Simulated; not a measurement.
# SnH6K2O6, BLYP: a self-consistent calculation at fixed positions

Program: an electronic-structure code (development build), plane waves with its own PAW datasets. The cell is strained, with displaced atoms. It was generated, and needn't be a real material.

## Input

Lengths are in Å, energies in eV and positions fractional. Keys for the starting density, mixing and convergence are left out.

```yaml
crystal:
  lattice:
    - [3.152048, 1.823168, 4.077658]
    - [-3.367433, 1.878587, 4.218088]
    - [-0.059698, -3.797822, 4.19034]
  atoms:
    - { symbol: Sn, position: [0.992658, 0.005964, 0.994888] }
    - { symbol: H, position: [0.233806, 0.349355, 0.802007] }
    - { symbol: H, position: [0.800386, 0.239332, 0.363197] }
    - { symbol: H, position: [0.359779, 0.795372, 0.236695] }
    - { symbol: H, position: [0.770586, 0.636819, 0.20683] }
    - { symbol: H, position: [0.208173, 0.763414, 0.636514] }
    - { symbol: H, position: [0.635091, 0.213419, 0.75753] }
    - { symbol: K, position: [0.28467, 0.296724, 0.285979] }
    - { symbol: K, position: [0.716093, 0.716106, 0.711916] }
    - { symbol: O, position: [0.289602, 0.181813, 0.809116] }
    - { symbol: O, position: [0.794908, 0.296047, 0.171601] }
    - { symbol: O, position: [0.181566, 0.792155, 0.292588] }
    - { symbol: O, position: [0.692013, 0.822431, 0.211187] }
    - { symbol: O, position: [0.197233, 0.708541, 0.817114] }
    - { symbol: O, position: [0.818431, 0.212741, 0.706873] }
kpoints:
  mp_grid: { grid: [4, 4, 4], shift: [0.0, 0.5, 0.0] }
magnetization:
  spin_polarized: false
scf:
  occupations: { method: fermi_dirac }
  lower_state_search: "off"
hamiltonian:
  pseudopotentials: { kind: paw }
  xc: blyp
basis:
  ecutwfc: 420
```

## Result

- Free energy: -12643.0429 eV per cell, -842.8695 eV per atom (its zero depends on the PAW datasets)
- Energy extrapolated to zero smearing: -12643.0429 eV per cell
- Valence electrons: 74
- k-points at the start of the run: 32
- Spin: not polarised

Electrons near each atom are the smooth valence density's integral over a sphere (radii in Å: Sn 1.40, H 0.66, K 1.40, O 0.95). The spheres may overlap, only waves up to 11 Å⁻¹ are summed, and the values aren't ionic charges.

| Atom | Electrons |
|---|---|
| Sn 1 | 12.87 |
| H 2 | 1.27 |
| H 3 | 0.92 |
| H 4 | 1.19 |
| H 5 | 0.95 |
| H 6 | 1.11 |
| H 7 | 1.12 |
| K 8 | 7.87 |
| K 9 | 7.87 |
| O 10 | 5.98 |
| O 11 | 5.83 |
| O 12 | 5.92 |
| O 13 | 5.84 |
| O 14 | 5.89 |
| O 15 | 5.93 |

Long-wave Fourier components of the smooth valence density, as its integral over the cell times exp(-iG·r), in electrons:

| h k l | d, Å | Re | Im |
|---|---|---|---|
| 0 1 0 | 5.234 | 11.6 | -0.34 |
| 0 0 1 | 5.176 | 12.7 | 0.26 |
| 1 0 0 | 5.025 | 12.2 | 0.33 |
| 0 1 1 | 4.265 | 8.96 | -0.84 |
| 1 1 1 | 4.159 | 11.1 | 0.09 |
| 1 1 0 | 4.154 | 8.28 | -0.04 |
| 1 0 1 | 4.140 | 7.98 | 1.17 |
| 0 1 -1 | 3.285 | 8.72 | -1.70 |
| 1 -1 0 | 3.257 | 8.16 | 1.05 |
| 1 0 -1 | 3.235 | 9.08 | -1.06 |
| 1 2 1 | 2.770 | 4.39 | -0.59 |
| 1 -1 -1 | 2.759 | 5.03 | -0.14 |
| 1 -1 1 | 2.754 | 6.93 | 0.57 |
| 1 1 2 | 2.749 | 4.08 | -0.86 |

This state isn't known to be the ground state.
